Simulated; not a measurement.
# BRh3Ho, PBE +U: a self-consistent calculation at fixed positions

Program: an electronic-structure code (development build), plane waves with its own PAW datasets. The cell matches entry 1511185 of the Crystallography Open Database, at 1.014 times its volume per atom.

## Input

Lengths are in Å, energies in eV and positions fractional. Keys for the starting density, mixing and convergence are left out.

```yaml
crystal:
  lattice:
    - [4.17863886, 0.0, 0.0]
    - [0.0, 4.17863886, 0.0]
    - [0.0, 0.0, 4.17863886]
  atoms:
    - { symbol: B, position: [0.5, 0.5, 0.5] }
    - { symbol: Rh, position: [0.0, 0.5, 0.5], spin: 0.87 }
    - { symbol: Rh, position: [0.5, 0.0, 0.5], spin: 0.87 }
    - { symbol: Rh, position: [0.5, 0.5, 0.0], spin: 0.87 }
    - { symbol: Ho, position: [0.0, 0.0, 0.0], spin: 1.0 }
kpoints:
  mp_grid: { grid: [4, 4, 4], shift: [0.0, 0.0, 0.0] }
magnetization:
  spin_polarized: true
scf:
  occupations: { method: fermi_dirac }
hamiltonian:
  pseudopotentials: { kind: paw }
  xc: pbe
  hubbard:
    projectors: all-electron-ortho-atomic
    sites: [{ species: Ho, l: f, u_eff: 5.44 }]
basis:
  ecutwfc: 420
```

## Result

- Free energy: -30687.1743 eV per cell, -6137.4349 eV per atom (its zero depends on the PAW datasets)
- Energy extrapolated to zero smearing: -30687.1342 eV per cell
- Valence electrons: 75
- k-points at the start of the run: 36 (the crystal's symmetry wasn't imposed)
- Spin: collinear
- Total spin moment of the cell: about 4.0 μB

Electrons near each atom are the smooth valence density's integral over a sphere (radii in Å: B 1.15, Rh 1.40, Ho 1.40). The spheres may overlap, only waves up to 11 Å⁻¹ are summed, and the values aren't ionic charges. The spin moments are the program's own, from other spheres that don't overlap.

| Atom | Electrons | Spin moment, μB |
|---|---|---|
| B 1 | 3.46 | 0.00 |
| Rh 2 | 16.48 | -0.02 |
| Rh 3 | 16.48 | -0.02 |
| Rh 4 | 16.48 | -0.02 |
| Ho 5 | 18.90 | 4.02 |

Eigenvalues of the Hubbard occupation matrices (spin up; spin down):

- Ho 5 4f: 1.00 1.00 1.00 1.00 1.00 1.00 1.00; 0.00 0.01 0.01 0.01 1.00 1.00 1.00

Long-wave Fourier components of the smooth valence density, as its integral over the cell times exp(-iG·r), in electrons:

| h k l | d, Å | Re | Im |
|---|---|---|---|
| 0 0 1 | 4.179 | 0.95 | 0.00 |
| 0 1 0 | 4.179 | 0.95 | 0.00 |
| 1 0 0 | 4.179 | 0.95 | 0.00 |
| 0 1 1 | 2.955 | 3.97 | 0.00 |
| 0 1 -1 | 2.955 | 3.97 | 0.00 |
| 1 0 1 | 2.955 | 3.97 | 0.00 |
| 1 0 -1 | 2.955 | 3.97 | 0.00 |
| 1 1 0 | 2.955 | 3.97 | 0.00 |
| 1 -1 0 | 2.955 | 3.97 | 0.00 |
| 1 1 1 | 2.413 | 36.1 | 0.00 |
| 1 1 -1 | 2.413 | 36.1 | 0.00 |
| 1 -1 1 | 2.413 | 36.1 | 0.00 |
| 1 -1 -1 | 2.413 | 36.1 | 0.00 |
| 0 0 2 | 2.089 | 31.6 | 0.00 |

This state isn't known to be the ground state. An open f shell has many self-consistent states, and a run often ends in a higher one.
